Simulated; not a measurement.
# Br5Pb2Sc2, r2SCAN: a self-consistent calculation at fixed positions

Program: an electronic-structure code (development build), plane waves with its own PAW datasets. The cell is a crystal's, with a point defect. It was generated, and needn't be a real material.

## Input

Lengths are in Å, energies in eV and positions fractional. Keys for the starting density, mixing and convergence are left out.

```yaml
crystal:
  lattice:
    - [11.161249, -0.304926, 0.020979]
    - [-0.152463, 5.690108, 0.019821]
    - [0.010489, 0.019821, 5.48168]
  atoms:
    - { symbol: Br, position: [0.990815, 0.510308, 0.503192] }
    - { symbol: Br, position: [0.482198, 0.473806, 0.501711] }
    - { symbol: Br, position: [0.25118, 0.99926, 0.517326] }
    - { symbol: Br, position: [0.748896, 0.010805, 0.491746] }
    - { symbol: Br, position: [0.773845, 0.48318, 0.992683] }
    - { symbol: Pb, position: [0.26062, 0.487088, 0.497206] }
    - { symbol: Pb, position: [0.767648, 0.501181, 0.520605] }
    - { symbol: Sc, position: [0.997768, 0.9674, 0.022822] }
    - { symbol: Sc, position: [0.486441, 0.988463, 0.982154] }
kpoints:
  mp_grid: { grid: [2, 3, 4], shift: [0.0, 0.0, 0.0] }
magnetization:
  spin_polarized: false
scf:
  occupations: { method: fermi_dirac }
  lower_state_search: "off"
hamiltonian:
  pseudopotentials: { kind: paw }
  xc: r2scan
basis:
  ecutwfc: 500
```

## Result

- Free energy: -42086.2872 eV per cell, -4676.2541 eV per atom (its zero depends on the PAW datasets)
- Energy extrapolated to zero smearing: -42086.0166 eV per cell
- Valence electrons: 85
- k-points at the start of the run: 14
- Spin: not polarised

Electrons near each atom are the smooth valence density's integral over a sphere (radii in Å: Br 1.40, Pb 1.40, Sc 1.40). The spheres may overlap, only waves up to 11 Å⁻¹ are summed, and the values aren't ionic charges.

| Atom | Electrons |
|---|---|
| Br 1 | 6.20 |
| Br 2 | 6.19 |
| Br 3 | 6.10 |
| Br 4 | 6.10 |
| Br 5 | 6.18 |
| Pb 6 | 12.01 |
| Pb 7 | 12.10 |
| Sc 8 | 9.16 |
| Sc 9 | 9.16 |

Long-wave Fourier components of the smooth valence density, as its integral over the cell times exp(-iG·r), in electrons:

| h k l | d, Å | Re | Im |
|---|---|---|---|
| 1 0 0 | 11.149 | 1.52 | 5.30 |
| 0 1 0 | 5.684 | -10.7 | 0.15 |
| 2 0 0 | 5.574 | -10.3 | 9.10 |
| 0 0 1 | 5.481 | -21.0 | 1.68 |
| 1 -1 0 | 5.178 | -1.40 | -7.75 |
| 1 1 0 | 4.956 | -1.59 | -3.08 |
| 1 0 1 | 4.927 | -0.58 | 2.80 |
| 1 0 -1 | 4.911 | 1.16 | 6.58 |
| 2 -1 0 | 4.092 | 20.4 | -7.65 |
| 0 1 1 | 3.960 | 29.2 | 1.67 |
| 0 1 -1 | 3.931 | 28.8 | 4.29 |
| 2 0 1 | 3.917 | 28.5 | -3.44 |
| 2 0 -1 | 3.901 | 29.3 | -0.40 |
| 2 1 0 | 3.876 | 20.4 | -1.36 |

This state isn't known to be the ground state.
